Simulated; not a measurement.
# Cr3S4, PBE: a self-consistent calculation at fixed positions

Program: an electronic-structure code (development build), plane waves with its own PAW datasets. The cell matches entry 9007442 of the Crystallography Open Database, at 1.045 times its volume per atom.

## Input

Lengths are in Å, energies in eV and positions fractional. Keys for the starting density, mixing and convergence are left out.

```yaml
crystal:
  lattice:
    - [0.0, 3.479149, 0.0]
    - [2.739749, -1.739575, 5.718136]
    - [5.778961, 0.0, 0.0]
  atoms:
    - { symbol: Cr, position: [0.0, 0.0, 0.0] }
    - { symbol: Cr, position: [0.263, 0.526, 0.725] }
    - { symbol: Cr, position: [0.737, 0.474, 0.275] }
    - { symbol: S, position: [0.3635, 0.727, 0.9915] }
    - { symbol: S, position: [0.6365, 0.273, 0.0085] }
    - { symbol: S, position: [0.876, 0.752, 0.444] }
    - { symbol: S, position: [0.124, 0.248, 0.556] }
kpoints:
  mp_grid: { grid: [5, 3, 4], shift: [0.5, 0.5, 0.0] }
magnetization:
  spin_polarized: false
scf:
  occupations: { method: fermi_dirac }
  lower_state_search: "off"
hamiltonian:
  pseudopotentials: { kind: paw }
  xc: pbe
basis:
  ecutwfc: 420
```

## Result

- Free energy: -13744.1172 eV per cell, -1963.4453 eV per atom (its zero depends on the PAW datasets)
- Energy extrapolated to zero smearing: -13743.9226 eV per cell
- Valence electrons: 66
- k-points at the start of the run: 31
- Spin: not polarised

Electrons near each atom are the smooth valence density's integral over a sphere (radii in Å: Cr 1.40, S 1.32). The spheres may overlap, only waves up to 11 Å⁻¹ are summed, and the values aren't ionic charges.

| Atom | Electrons |
|---|---|
| Cr 1 | 13.43 |
| Cr 2 | 13.52 |
| Cr 3 | 13.52 |
| S 4 | 5.46 |
| S 5 | 5.46 |
| S 6 | 5.45 |
| S 7 | 5.45 |

Long-wave Fourier components of the smooth valence density, as its integral over the cell times exp(-iG·r), in electrons:

| h k l | d, Å | Re | Im |
|---|---|---|---|
| 0 1 0 | 5.718 | -13.2 | 0.00 |
| 0 0 1 | 5.212 | 8.70 | 0.00 |
| 0 1 1 | 5.103 | 13.0 | 0.00 |
| 1 0 0 | 3.329 | 8.66 | 0.00 |
| 1 -1 0 | 3.329 | 8.66 | 0.00 |
| 0 1 -1 | 3.221 | 13.3 | 0.00 |
| 0 2 1 | 3.144 | 12.9 | 0.00 |
| 1 0 1 | 2.980 | 22.6 | 0.00 |
| 1 -1 -1 | 2.980 | 22.6 | 0.00 |
| 0 1 2 | 2.889 | 22.7 | 0.00 |
| 0 2 0 | 2.859 | 16.8 | 0.00 |
| 1 0 -1 | 2.658 | -14.6 | 0.00 |
| 1 -1 1 | 2.658 | -14.6 | 0.00 |
| 1 1 1 | 2.628 | -1.33 | 0.00 |

This state isn't known to be the ground state.
